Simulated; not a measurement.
# IYbBi2O4Pt, PBE: a self-consistent calculation at fixed positions

Program: an electronic-structure code (development build), plane waves with its own PAW datasets. The cell is a crystal's, with a point defect. It was generated, and needn't be a real material.

## Input

Lengths are in Å, energies in eV and positions fractional. Keys for the starting density, mixing and convergence are left out.

```yaml
crystal:
  lattice:
    - [3.837667, -0.019504, -0.023611]
    - [-0.019504, 3.838676, -0.035707]
    - [-0.058177, -0.087983, 9.410873]
  atoms:
    - { symbol: I, position: [0.00281, 0.020286, 0.502922] }
    - { symbol: Yb, position: [0.008987, 0.988818, 0.996783] }
    - { symbol: Bi, position: [0.489224, 0.513542, 0.739848] }
    - { symbol: Bi, position: [0.508144, 0.495856, 0.246285] }
    - { symbol: O, position: [0.494655, 0.974975, 0.862719] }
    - { symbol: O, position: [0.97527, 0.501269, 0.861439] }
    - { symbol: O, position: [0.520989, 0.978228, 0.140368] }
    - { symbol: O, position: [0.983011, 0.491412, 0.140971] }
    - { symbol: Pt, position: [0.522472, 0.776697, 0.537085] }
kpoints:
  mp_grid: { grid: [5, 5, 2], shift: [0.5, 0.0, 0.0] }
magnetization:
  spin_polarized: false
scf:
  occupations: { method: fermi_dirac }
  lower_state_search: "off"
hamiltonian:
  pseudopotentials: { kind: paw }
  xc: pbe
basis:
  ecutwfc: 420
```

## Result

- Free energy: -60888.3683 eV per cell, -6765.3743 eV per atom (its zero depends on the PAW datasets)
- Energy extrapolated to zero smearing: -60888.2364 eV per cell
- Valence electrons: 113
- k-points at the start of the run: 26
- Spin: not polarised

Electrons near each atom are the smooth valence density's integral over a sphere (radii in Å: I 1.40, Yb 1.40, Bi 1.40, O 0.95, Pt 1.40). The spheres may overlap, only waves up to 11 Å⁻¹ are summed, and the values aren't ionic charges.

| Atom | Electrons |
|---|---|
| I 1 | 16.15 |
| Yb 2 | 22.19 |
| Bi 3 | 13.35 |
| Bi 4 | 12.97 |
| O 5 | 5.73 |
| O 6 | 5.71 |
| O 7 | 5.74 |
| O 8 | 5.75 |
| Pt 9 | 18.41 |

Long-wave Fourier components of the smooth valence density, as its integral over the cell times exp(-iG·r), in electrons:

| h k l | d, Å | Re | Im |
|---|---|---|---|
| 0 0 1 | 9.409 | 4.78 | 4.55 |
| 0 0 2 | 4.705 | 20.4 | -8.06 |
| 0 1 0 | 3.838 | 13.2 | 14.5 |
| 1 0 0 | 3.837 | -1.85 | 2.26 |
| 0 1 -1 | 3.577 | 9.16 | -9.62 |
| 1 0 -1 | 3.569 | 17.8 | 1.02 |
| 1 0 1 | 3.538 | 20.0 | -3.67 |
| 0 1 1 | 3.531 | 0.84 | -7.41 |
| 0 0 3 | 3.136 | -17.4 | 9.56 |
| 0 1 -2 | 3.002 | 39.2 | 8.12 |
| 1 0 -2 | 2.992 | 31.1 | -6.29 |
| 1 0 2 | 2.956 | 33.2 | 6.50 |
| 0 1 2 | 2.947 | 47.5 | 9.52 |
| 1 -1 0 | 2.728 | 21.6 | 10.3 |

This state isn't known to be the ground state.
